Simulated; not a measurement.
# TlBiS2, r2SCAN with spin-orbit coupling: a self-consistent calculation at fixed positions

Program: an electronic-structure code (development build), plane waves with its own PAW datasets. The cell matches entry 2209681 of the Crystallography Open Database, at 1.006 times its volume per atom.

## Input

Lengths are in Å, energies in eV and positions fractional. Keys for the starting density, mixing and convergence are left out.

```yaml
crystal:
  lattice:
    - [2.056344, 3.561687, 0.0]
    - [-2.056344, 3.561687, 0.0]
    - [0.0, -2.374458, 7.305926]
  atoms:
    - { symbol: Tl, position: [0.5, 0.5, 0.5] }
    - { symbol: Bi, position: [0.0, 0.0, 0.0] }
    - { symbol: S, position: [0.2624, 0.2624, 0.7872] }
    - { symbol: S, position: [0.7376, 0.7376, 0.2128] }
kpoints:
  mp_grid: { grid: [5, 5, 3], shift: [0.0, 0.0, 0.0] }
magnetization:
  noncollinear: true
  spin_orbit: true
scf:
  occupations: { method: fermi_dirac, width: 0.0122 }
hamiltonian:
  pseudopotentials: { kind: paw_fr }
  xc: r2scan
basis:
  ecutwfc: 500
```

## Result

- Free energy: -25615.6081 eV per cell, -6403.9020 eV per atom (its zero depends on the PAW datasets)
- Energy extrapolated to zero smearing: -25615.6080 eV per cell
- Valence electrons: 40
- k-points at the start of the run: 24
- Spin: spinor wavefunctions, with every site's spin moment under 0.01 μB

Electrons near each atom are the smooth valence density's integral over a sphere (radii in Å: Tl 1.40, Bi 1.40, S 1.32). The spheres may overlap, only waves up to 11 Å⁻¹ are summed, and the values aren't ionic charges.

| Atom | Electrons |
|---|---|
| Tl 1 | 11.17 |
| Bi 2 | 12.65 |
| S 3 | 5.25 |
| S 4 | 5.25 |

Long-wave Fourier components of the smooth valence density, as its integral over the cell times exp(-iG·r), in electrons:

| h k l | d, Å | Re | Im |
|---|---|---|---|
| 0 0 1 | 7.306 | 4.11 | 0.00 |
| 0 0 2 | 3.653 | 11.4 | 0.00 |
| 1 1 -1 | 3.516 | 0.53 | 0.00 |
| 0 1 0 | 3.516 | 0.53 | 0.00 |
| 1 0 0 | 3.516 | 0.53 | 0.00 |
| 1 1 0 | 3.387 | 10.3 | 0.00 |
| 0 1 -1 | 3.387 | 10.3 | 0.00 |
| 1 0 -1 | 3.387 | 10.3 | 0.00 |
| 0 1 1 | 2.986 | 19.7 | 0.00 |
| 1 0 1 | 2.986 | 19.7 | 0.00 |
| 1 1 -2 | 2.986 | 19.7 | 0.00 |
| 1 1 1 | 2.764 | -0.86 | 0.00 |
| 0 1 -2 | 2.764 | -0.85 | 0.00 |
| 1 0 -2 | 2.764 | -0.85 | 0.00 |

This state isn't known to be the ground state.
